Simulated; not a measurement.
# YBaFe2O5, r2SCAN +U: a self-consistent calculation at fixed positions

Program: an electronic-structure code (development build), plane waves with its own PAW datasets. The cell is strained, with displaced atoms. It was generated, and needn't be a real material.

## Input

Lengths are in Å, energies in eV and positions fractional. Keys for the starting density, mixing and convergence are left out.

```yaml
crystal:
  lattice:
    - [3.921892, -0.001768, 0.003751]
    - [-0.001759, 3.900456, 0.006749]
    - [0.007214, 0.013046, 7.544894]
  atoms:
    - { symbol: "Y", position: [0.000733, 0.054503, 0.507848] }
    - { symbol: Ba, position: [0.005572, 0.014063, 0.005572] }
    - { symbol: Fe, position: [0.456784, 0.492611, 0.245525], spin: 4.0 }
    - { symbol: Fe, position: [0.524132, 0.526836, 0.728104], spin: 4.0 }
    - { symbol: O, position: [0.507184, 0.490803, 0.996616] }
    - { symbol: O, position: [0.499785, 0.00793, 0.313827] }
    - { symbol: O, position: [0.512142, 0.015487, 0.681186] }
    - { symbol: O, position: [0.99333, 0.532922, 0.31843] }
    - { symbol: O, position: [0.985668, 0.475906, 0.675701] }
kpoints:
  mp_grid: { grid: [5, 5, 3], shift: [0.0, 0.0, 0.5] }
magnetization:
  spin_polarized: true
scf:
  occupations: { method: methfessel_paxton, width: 0.0105 }
hamiltonian:
  pseudopotentials: { kind: paw }
  xc: r2scan
  hubbard:
    sites: [{ species: Fe, l: d, u_eff: 2.96 }]
    projectors: all-electron-ortho-atomic
basis:
  ecutwfc: 500
```

## Result

- Free energy: -21645.6358 eV per cell, -2405.0706 eV per atom (its zero depends on the PAW datasets)
- Energy extrapolated to zero smearing: -21645.6358 eV per cell
- Valence electrons: 83
- k-points at the start of the run: 38
- Spin: collinear
- Total spin moment of the cell: about 8.9 μB

Electrons near each atom are the smooth valence density's integral over a sphere (radii in Å: Y 1.40, Ba 1.40, Fe 1.40, O 0.95). The spheres may overlap, only waves up to 11 Å⁻¹ are summed, and the values aren't ionic charges. The spin moments are the program's own, from other spheres that don't overlap.

| Atom | Electrons | Spin moment, μB |
|---|---|---|
| Y 1 | 9.03 | 0.00 |
| Ba 2 | 7.39 | -0.01 |
| Fe 3 | 15.92 | 3.71 |
| Fe 4 | 16.00 | 3.37 |
| O 5 | 5.75 | 0.22 |
| O 6 | 5.74 | 0.21 |
| O 7 | 5.79 | 0.13 |
| O 8 | 5.75 | 0.21 |
| O 9 | 5.82 | 0.12 |

Long-wave Fourier components of the smooth valence density, as the integral over the cell of the density times exp(-iG·r), in electrons:

| h k l | d, Å | Re | Im |
|---|---|---|---|
| 0 0 1 | 7.545 | -6.88 | 0.06 |
| 1 0 0 | 3.922 | -18.1 | -0.37 |
| 0 1 0 | 3.900 | -18.8 | -1.97 |
| 0 0 2 | 3.772 | -21.3 | -5.37 |
| 1 0 1 | 3.483 | -11.3 | -0.94 |
| 1 0 -1 | 3.477 | -0.09 | -0.38 |
| 0 1 1 | 3.470 | -5.53 | 1.43 |
| 0 1 -1 | 3.460 | -4.19 | 1.17 |
| 1 -1 0 | 2.767 | 15.8 | 2.78 |
| 1 1 0 | 2.764 | 15.0 | -1.34 |
| 1 0 2 | 2.721 | 24.6 | 3.41 |
| 0 1 2 | 2.716 | 22.0 | -0.30 |
| 1 0 -2 | 2.716 | 23.2 | -1.82 |
| 0 1 -2 | 2.707 | 24.1 | -5.77 |

This state isn't known to be the ground state.
